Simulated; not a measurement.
# NdO, r2SCAN: a self-consistent calculation at fixed positions

Program: an electronic-structure code (development build), plane waves with its own PAW datasets. The cell is a known structure type with other elements put in, then strained and with its atoms displaced. It was generated, and needn't be a real material.

## Input

Lengths are in Å, energies in eV and positions fractional. Keys for the starting density, mixing and convergence are left out.

```yaml
crystal:
  lattice:
    - [-0.010962, 2.622887, 2.644921]
    - [2.613605, -0.006153, 2.640112]
    - [2.622269, 2.626742, -0.014817]
  atoms:
    - { symbol: Nd, position: [0.948068, 0.959555, 0.061786] }
    - { symbol: O, position: [0.424957, 0.573813, 0.454262] }
kpoints:
  mp_grid: { grid: [6, 6, 6], shift: [0.0, 0.5, 0.0] }
magnetization:
  spin_polarized: false
scf:
  occupations: { method: fermi_dirac }
  lower_state_search: standard
hamiltonian:
  pseudopotentials: { kind: paw }
  xc: r2scan
basis:
  ecutwfc: 500
```

## Result

- Free energy: -7914.1700 eV per cell, -3957.0850 eV per atom (its zero depends on the PAW datasets)
- Energy extrapolated to zero smearing: -7914.0228 eV per cell
- Valence electrons: 20
- k-points at the start of the run: 108
- Spin: not polarised

Electrons near each atom are the smooth valence density's integral over a sphere (radii in Å: Nd 1.40, O 0.95). The spheres may overlap, only waves up to 11 Å⁻¹ are summed, and the values aren't ionic charges.

| Atom | Electrons |
|---|---|
| Nd 1 | 11.61 |
| O 2 | 5.64 |

Long-wave Fourier components of the smooth valence density, as the integral over the cell of the density times exp(-iG·r), in electrons:

| h k l | d, Å | Re | Im |
|---|---|---|---|
| 0 0 1 | 3.052 | 1.85 | -3.85 |
| 1 0 0 | 3.046 | 2.29 | 0.07 |
| 0 1 0 | 3.038 | 2.41 | 3.73 |
| 1 1 1 | 3.029 | 2.19 | -0.06 |
| 1 1 0 | 2.650 | 8.81 | 3.07 |
| 1 0 1 | 2.628 | 8.46 | 2.51 |
| 0 1 1 | 2.623 | 9.49 | -1.46 |
| 1 0 -1 | 1.871 | 4.69 | 2.25 |
| 0 1 -1 | 1.869 | 4.12 | -0.29 |
| 2 1 1 | 1.862 | 4.18 | 3.15 |
| 1 -1 0 | 1.857 | 4.18 | 2.36 |
| 1 2 1 | 1.857 | 5.00 | 0.67 |
| 1 1 2 | 1.856 | 4.78 | 0.98 |
| 1 1 -1 | 1.600 | -1.07 | 1.78 |

This state isn't known to be the ground state. Spin polarisation was switched off, and a magnetic state may lie much lower.
